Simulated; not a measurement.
# Mg2Se2, a composed functional: a self-consistent calculation at fixed positions

Program: an electronic-structure code (development build), plane waves with its own PAW datasets. The cell is a known structure type with other elements put in, at an estimated volume. It was generated, and needn't be a real material.

## Input

Lengths are in Å, energies in eV and positions fractional. Keys for the starting density, mixing and convergence are left out.

```yaml
crystal:
  lattice:
    - [3.483729, 0.0, 0.0]
    - [-1.741865, 3.017, 0.0]
    - [0.0, 0.0, 6.737252]
  atoms:
    - { symbol: Mg, position: [0.3333, 0.6667, 0.25] }
    - { symbol: Mg, position: [0.6666, 0.3333, 0.75] }
    - { symbol: Se, position: [0.0, 0.0, 0.0] }
    - { symbol: Se, position: [0.0, 0.0, 0.5] }
kpoints:
  mp_grid: { grid: [6, 6, 3], shift: [0.0, 0.0, 0.0] }
magnetization:
  spin_polarized: false
scf:
  occupations: { method: cold, width: 0.041 }
  lower_state_search: "off"
hamiltonian:
  pseudopotentials: { kind: paw }
  xc: { exchange: { rpbe: 0.74, rpw86: 0.26 }, correlation: lda }
basis:
  ecutwfc: 420
```

## Result

- Free energy: -14925.3531 eV per cell, -3731.3383 eV per atom (its zero depends on the PAW datasets)
- Energy extrapolated to zero smearing: -14925.3531 eV per cell
- Valence electrons: 52
- k-points at the start of the run: 26
- Spin: not polarised

Electrons near each atom are the smooth valence density's integral over a sphere (radii in Å: Mg 1.40, Se 1.40). The spheres may overlap, only waves up to 11 Å⁻¹ are summed, and the values aren't ionic charges.

| Atom | Electrons |
|---|---|
| Mg 1 | 9.11 |
| Mg 2 | 9.11 |
| Se 3 | 15.43 |
| Se 4 | 15.43 |

Long-wave Fourier components of the smooth valence density, as its integral over the cell times exp(-iG·r), in electrons:

| h k l | d, Å | Re | Im |
|---|---|---|---|
| 0 0 2 | 3.369 | 9.02 | 0.00 |
| 0 1 0 | 3.017 | 15.1 | 0.00 |
| 1 -1 0 | 3.017 | 15.1 | 0.00 |
| 1 0 0 | 3.017 | 15.1 | 0.00 |
| 0 1 1 | 2.753 | 11.9 | 0.00 |
| 0 1 -1 | 2.753 | -11.9 | 0.00 |
| 1 -1 1 | 2.753 | 11.9 | 0.00 |
| 1 -1 -1 | 2.753 | -11.9 | 0.00 |
| 1 0 1 | 2.753 | -11.9 | 0.00 |
| 1 0 -1 | 2.753 | 11.9 | 0.00 |
| 0 1 2 | 2.247 | 23.6 | 0.00 |
| 0 1 -2 | 2.247 | 23.6 | 0.00 |
| 1 -1 2 | 2.247 | 23.6 | 0.00 |
| 1 -1 -2 | 2.247 | 23.6 | 0.00 |

This state isn't known to be the ground state.
